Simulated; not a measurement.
# V2Cl2O2, PBE +U: a self-consistent calculation at fixed positions

Program: an electronic-structure code (development build), plane waves with its own PAW datasets. The cell is strained, with displaced atoms. It was generated, and needn't be a real material.

## Input

Lengths are in Å, energies in eV and positions fractional. Keys for the starting density, mixing and convergence are left out.

```yaml
crystal:
  lattice:
    - [3.771875, -0.055516, 0.011848]
    - [-0.048466, 3.300938, -0.023814]
    - [0.024792, -0.057082, 8.012276]
  atoms:
    - { symbol: V, position: [0.026103, 0.479448, 0.126371] }
    - { symbol: V, position: [0.487294, 0.980292, 0.894362] }
    - { symbol: Cl, position: [0.9803, 0.047292, 0.32737] }
    - { symbol: Cl, position: [0.471966, 0.511051, 0.688614] }
    - { symbol: O, position: [0.989099, 0.008111, 0.937091] }
    - { symbol: O, position: [0.526161, 0.475255, 0.055372] }
kpoints:
  mp_grid: { grid: [5, 6, 3], shift: [0.5, 0.5, 0.0] }
magnetization:
  spin_polarized: true
scf:
  occupations: { method: fermi_dirac, width: 0.0478 }
hamiltonian:
  pseudopotentials: { kind: paw }
  xc: pbe
  hubbard:
    projectors: all-electron-ortho-atomic
    sites:
      - { species: V, l: d, u_eff: 6.79 }
      - { species: O, l: p, u_eff: 6.96 }
basis:
  ecutwfc: 420
```

## Result

- Free energy: -9111.5450 eV per cell, -1518.5908 eV per atom (its zero depends on the PAW datasets)
- Energy extrapolated to zero smearing: -9111.5450 eV per cell
- Valence electrons: 52
- k-points at the start of the run: 45
- Spin: collinear
- Total spin moment of the cell: about 0.0 μB

Electrons near each atom are the smooth valence density's integral over a sphere (radii in Å: V 1.40, Cl 1.28, O 0.95). The spheres may overlap, only waves up to 11 Å⁻¹ are summed, and the values aren't ionic charges. The spin moments are the program's own, from other spheres that don't overlap.

| Atom | Electrons | Spin moment, μB |
|---|---|---|
| V 1 | 12.33 | -1.57 |
| V 2 | 12.59 | 1.52 |
| Cl 3 | 6.35 | 0.02 |
| Cl 4 | 6.34 | -0.02 |
| O 5 | 5.91 | 0.01 |
| O 6 | 5.92 | 0.01 |

Long-wave Fourier components of the smooth valence density, as its integral over the cell times exp(-iG·r), in electrons:

| h k l | d, Å | Re | Im |
|---|---|---|---|
| 0 0 1 | 8.011 | 23.2 | -0.54 |
| 0 0 2 | 4.006 | 3.72 | 0.68 |
| 1 0 0 | 3.771 | -0.01 | -1.30 |
| 1 0 1 | 3.419 | -0.55 | -15.9 |
| 1 0 -1 | 3.404 | -1.90 | 15.0 |
| 0 1 0 | 3.300 | -0.10 | -1.96 |
| 0 1 -1 | 3.066 | 3.19 | -8.14 |
| 0 1 1 | 3.036 | -2.27 | 7.24 |
| 1 0 2 | 2.754 | -2.87 | -3.83 |
| 1 0 -2 | 2.737 | -0.74 | 5.42 |
| 0 0 3 | 2.671 | 0.73 | 1.13 |
| 0 1 -2 | 2.565 | 3.32 | -23.6 |
| 0 1 2 | 2.529 | 0.81 | 23.2 |
| 1 -1 0 | 2.520 | -1.13 | 3.33 |

This state isn't known to be the ground state.
